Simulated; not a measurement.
# FeF6Tm2K, a composed functional: a self-consistent calculation at fixed positions

Program: an electronic-structure code (development build), plane waves with its own PAW datasets. The cell is a known structure type with other elements put in, at an estimated volume. It was generated, and needn't be a real material.

## Input

Lengths are in Å, energies in eV and positions fractional. Keys for the starting density, mixing and convergence are left out.

```yaml
crystal:
  lattice:
    - [0.0, 4.188136, 4.188136]
    - [4.188136, 0.0, 4.188136]
    - [4.188136, 4.188136, 0.0]
  atoms:
    - { symbol: Fe, position: [0.0, 0.0, 0.0] }
    - { symbol: F, position: [0.7843, 0.2157, 0.2157] }
    - { symbol: F, position: [0.2157, 0.7843, 0.2157] }
    - { symbol: F, position: [0.2157, 0.7843, 0.7843] }
    - { symbol: F, position: [0.7843, 0.2157, 0.7843] }
    - { symbol: F, position: [0.2157, 0.2157, 0.7843] }
    - { symbol: F, position: [0.7843, 0.7843, 0.2157] }
    - { symbol: Tm, position: [0.25, 0.25, 0.25] }
    - { symbol: Tm, position: [0.75, 0.75, 0.75] }
    - { symbol: K, position: [0.5, 0.5, 0.5] }
kpoints:
  mp_grid: { grid: [4, 4, 4], shift: [0.0, 0.0, 0.0] }
magnetization:
  spin_polarized: false
scf:
  occupations: { method: cold, width: 0.0907 }
hamiltonian:
  pseudopotentials: { kind: paw }
  xc: { exchange: r2scan, correlation: pbesol }
basis:
  ecutwfc: 500
```

## Result

- Free energy: -36776.9151 eV per cell, -3677.6915 eV per atom (its zero depends on the PAW datasets)
- Energy extrapolated to zero smearing: -36776.9129 eV per cell
- Valence electrons: 113
- k-points at the start of the run: 36 (the crystal's symmetry wasn't imposed)
- Spin: not polarised

Electrons near each atom are the smooth valence density's integral over a sphere (radii in Å: Fe 1.40, F 0.96, Tm 1.40, K 1.40). The spheres may overlap, only waves up to 11 Å⁻¹ are summed, and the values aren't ionic charges.

| Atom | Electrons |
|---|---|
| Fe 1 | 18.10 |
| F 2 | 6.80 |
| F 3 | 6.80 |
| F 4 | 6.80 |
| F 5 | 6.80 |
| F 6 | 6.80 |
| F 7 | 6.80 |
| Tm 8 | 20.80 |
| Tm 9 | 20.80 |
| K 10 | 8.00 |

Long-wave Fourier components of the smooth valence density, as its integral over the cell times exp(-iG·r), in electrons:

| h k l | d, Å | Re | Im |
|---|---|---|---|
| 0 0 1 | 4.836 | 15.1 | 0.00 |
| 0 1 0 | 4.836 | 15.1 | 0.00 |
| 1 0 0 | 4.836 | 15.1 | 0.00 |
| 1 1 1 | 4.836 | 15.1 | 0.00 |
| 0 1 1 | 4.188 | -3.53 | 0.00 |
| 1 0 1 | 4.188 | -3.53 | 0.00 |
| 1 1 0 | 4.188 | -3.54 | 0.00 |
| 0 1 -1 | 2.962 | 39.1 | 0.00 |
| 1 0 -1 | 2.962 | 39.1 | 0.00 |
| 1 1 2 | 2.962 | 39.1 | 0.00 |
| 1 2 1 | 2.962 | 39.1 | 0.00 |
| 1 -1 0 | 2.962 | 39.1 | 0.00 |
| 2 1 1 | 2.962 | 39.1 | 0.00 |
| 0 1 2 | 2.526 | 4.34 | 0.00 |

This state isn't known to be the ground state.
